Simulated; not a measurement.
# Sb2Au2Eu2, PBE: a self-consistent calculation at fixed positions

Program: an electronic-structure code (development build), plane waves with its own PAW datasets. The cell matches entry 7209387 of the Crystallography Open Database, at 1.000 times its volume per atom.

## Input

Lengths are in Å, energies in eV and positions fractional. Keys for the starting density, mixing and convergence are left out.

```yaml
crystal:
  lattice:
    - [4.66890088, 0.0, 0.0]
    - [-2.33445044, 4.04338416, 0.0]
    - [0.0, 0.0, 8.48581985]
  atoms:
    - { symbol: Sb, position: [0.3333, 0.6667, 0.25] }
    - { symbol: Sb, position: [0.6666, 0.3333, 0.75] }
    - { symbol: Au, position: [0.3333, 0.6667, 0.75] }
    - { symbol: Au, position: [0.6666, 0.3333, 0.25] }
    - { symbol: Eu, position: [0.0, 0.0, 0.0] }
    - { symbol: Eu, position: [0.0, 0.0, 0.5] }
kpoints:
  mp_grid: { grid: [5, 5, 2], shift: [0.0, 0.0, 0.5] }
magnetization:
  spin_polarized: true
scf:
  occupations: { method: fermi_dirac }
hamiltonian:
  pseudopotentials: { kind: paw }
  xc: pbe
basis:
  ecutwfc: 420
```

## Result

- Free energy: -56805.8389 eV per cell, -9467.6398 eV per atom (its zero depends on the PAW datasets)
- Energy extrapolated to zero smearing: -56805.7614 eV per cell
- Valence electrons: 102
- k-points at the start of the run: 9
- Spin: collinear
- Total spin moment of the cell: about 14.0 μB

Electrons near each atom are the smooth valence density's integral over a sphere (radii in Å: Sb 1.40, Au 1.40, Eu 1.40). The spheres may overlap, only waves up to 11 Å⁻¹ are summed, and the values aren't ionic charges. The spin moments are the program's own, from other spheres that don't overlap.

| Atom | Electrons | Spin moment, μB |
|---|---|---|
| Sb 1 | 13.26 | -0.03 |
| Sb 2 | 13.26 | -0.03 |
| Au 3 | 17.94 | 0.00 |
| Au 4 | 17.94 | 0.00 |
| Eu 5 | 14.75 | 6.83 |
| Eu 6 | 14.75 | 6.83 |

Long-wave Fourier components of the smooth valence density, as its integral over the cell times exp(-iG·r), in electrons:

| h k l | d, Å | Re | Im |
|---|---|---|---|
| 0 0 2 | 4.243 | -27.2 | 0.00 |
| 1 0 0 | 4.043 | -1.39 | -0.01 |
| 1 -1 0 | 4.043 | -1.39 | -0.01 |
| 0 1 0 | 4.043 | -1.37 | 0.00 |
| 1 0 1 | 3.650 | 5.69 | 0.00 |
| 1 0 -1 | 3.650 | -5.69 | 0.00 |
| 1 -1 1 | 3.650 | -5.69 | 0.00 |
| 1 -1 -1 | 3.650 | 5.69 | 0.00 |
| 0 1 1 | 3.650 | -5.69 | 0.00 |
| 0 1 -1 | 3.650 | 5.69 | 0.00 |
| 1 0 2 | 2.927 | 39.1 | 0.01 |
| 1 0 -2 | 2.927 | 39.1 | 0.01 |
| 1 -1 2 | 2.927 | 39.1 | 0.01 |
| 1 -1 -2 | 2.927 | 39.1 | 0.01 |

This state isn't known to be the ground state.
